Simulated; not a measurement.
# SnMnF6, r2SCAN with spin-orbit coupling: a self-consistent calculation at fixed positions

Program: an electronic-structure code (development build), plane waves with its own PAW datasets. The cell matches entry 1537431 of the Crystallography Open Database, at 1.013 times its volume per atom.

## Input

Lengths are in Å, energies in eV and positions fractional. Keys for the starting density, mixing and convergence are left out.

```yaml
crystal:
  lattice:
    - [2.716795, 4.705619, 0.0]
    - [-2.716795, 4.705619, 0.0]
    - [0.0, -3.13708, 4.732546]
  atoms:
    - { symbol: Sn, position: [0.0, 0.0, 0.0] }
    - { symbol: Mn, position: [0.5, 0.5, 0.5] }
    - { symbol: F, position: [0.421, 0.809, 0.249] }
    - { symbol: F, position: [0.019, 0.421, 0.249] }
    - { symbol: F, position: [0.809, 0.019, 0.249] }
    - { symbol: F, position: [0.579, 0.191, 0.751] }
    - { symbol: F, position: [0.981, 0.579, 0.751] }
    - { symbol: F, position: [0.191, 0.981, 0.751] }
kpoints:
  mp_grid: { grid: [4, 4, 4], shift: [0.0, 0.0, 0.0] }
magnetization:
  noncollinear: true
  spin_orbit: true
scf:
  occupations: { method: gaussian, width: 0.0314 }
hamiltonian:
  pseudopotentials: { kind: paw_fr }
  xc: r2scan
basis:
  ecutwfc: 500
```

## Result

- Free energy: -14786.9691 eV per cell, -1848.3711 eV per atom (its zero depends on the PAW datasets)
- Energy extrapolated to zero smearing: -14786.9605 eV per cell
- Valence electrons: 71
- k-points at the start of the run: 14
- Spin: spinor wavefunctions, with every site's spin moment under 0.01 μB

Electrons near each atom are the smooth valence density's integral over a sphere (radii in Å: Sn 1.40, Mn 1.40, F 0.96). The spheres may overlap, only waves up to 11 Å⁻¹ are summed, and the values aren't ionic charges.

| Atom | Electrons |
|---|---|
| Sn 1 | 12.33 |
| Mn 2 | 13.36 |
| F 3 | 6.68 |
| F 4 | 6.68 |
| F 5 | 6.68 |
| F 6 | 6.68 |
| F 7 | 6.68 |
| F 8 | 6.68 |

Long-wave Fourier components of the smooth valence density, as its integral over the cell times exp(-iG·r), in electrons:

| h k l | d, Å | Re | Im |
|---|---|---|---|
| 0 0 1 | 4.732 | -1.61 | 0.00 |
| 0 1 0 | 4.467 | 4.15 | 0.00 |
| 1 0 0 | 4.467 | 4.15 | 0.00 |
| 1 1 -1 | 4.467 | 4.15 | 0.00 |
| 0 1 -1 | 3.922 | 16.9 | 0.00 |
| 1 0 -1 | 3.922 | 16.9 | 0.00 |
| 1 1 0 | 3.922 | 16.9 | 0.00 |
| 0 1 1 | 2.834 | 21.1 | 0.00 |
| 1 0 1 | 2.834 | 21.1 | 0.00 |
| 1 1 -2 | 2.834 | 21.1 | 0.00 |
| 1 2 -1 | 2.717 | 3.26 | 0.00 |
| 1 -1 0 | 2.717 | 3.26 | 0.00 |
| 2 1 -1 | 2.717 | 3.26 | 0.00 |
| 0 1 -2 | 2.431 | -7.00 | 0.00 |

A later search on this cell and these settings reached a lower state, so the state above isn't the ground state.
